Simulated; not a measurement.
# Au2Yb, a composed functional: a self-consistent calculation at fixed positions

Program: an electronic-structure code (development build), plane waves with its own PAW datasets. The cell is a crystal's, with a point defect. It was generated, and needn't be a real material.

## Input

Lengths are in Å, energies in eV and positions fractional. Keys for the starting density, mixing and convergence are left out.

```yaml
crystal:
  lattice:
    - [6.810555, -0.006567, -0.034386]
    - [-0.003284, 3.38562, 0.012973]
    - [-0.017193, 0.012973, 3.360481]
  atoms:
    - { symbol: Au, position: [0.034914, 0.950638, 0.049437] }
    - { symbol: Au, position: [0.495399, 0.007403, 0.034551] }
    - { symbol: Yb, position: [0.249877, 0.48099, 0.56173] }
kpoints:
  mp_grid: { grid: [3, 5, 5], shift: [0.0, 0.0, 0.5] }
magnetization:
  spin_polarized: false
scf:
  occupations: { method: fermi_dirac }
  lower_state_search: "off"
hamiltonian:
  pseudopotentials: { kind: paw }
  xc: { exchange: { slater: 0.45, rpbe: 0.55 }, correlation: lyp }
basis:
  ecutwfc: 420
```

## Result

- Free energy: -39595.4794 eV per cell, -13198.4931 eV per atom (its zero depends on the PAW datasets)
- Energy extrapolated to zero smearing: -39595.4058 eV per cell
- Valence electrons: 62
- k-points at the start of the run: 38
- Spin: not polarised

Electrons near each atom are the smooth valence density's integral over a sphere (radii in Å: Au 1.40, Yb 1.40). The spheres may overlap, only waves up to 11 Å⁻¹ are summed, and the values aren't ionic charges.

| Atom | Electrons |
|---|---|
| Au 1 | 17.90 |
| Au 2 | 17.82 |
| Yb 3 | 22.29 |

Long-wave Fourier components of the smooth valence density, as the integral over the cell of the density times exp(-iG·r), in electrons:

| h k l | d, Å | Re | Im |
|---|---|---|---|
| 1 0 0 | 6.810 | -0.40 | -26.1 |
| 2 0 0 | 3.405 | 6.94 | -4.78 |
| 0 1 0 | 3.385 | 7.78 | 1.25 |
| 0 0 1 | 3.360 | 8.57 | -0.06 |
| 1 -1 0 | 3.034 | 0.34 | 9.41 |
| 1 1 0 | 3.029 | -2.02 | 17.6 |
| 1 0 -1 | 3.026 | -5.94 | 13.4 |
| 1 0 1 | 3.001 | 4.75 | 11.4 |
| 2 0 -1 | 2.404 | 31.1 | 6.69 |
| 2 -1 0 | 2.403 | 29.9 | -6.96 |
| 2 1 0 | 2.399 | 32.4 | 0.63 |
| 0 1 1 | 2.394 | 31.6 | -6.12 |
| 2 0 1 | 2.380 | 28.6 | -12.9 |
| 0 1 -1 | 2.376 | 28.6 | 13.6 |

This state isn't known to be the ground state.
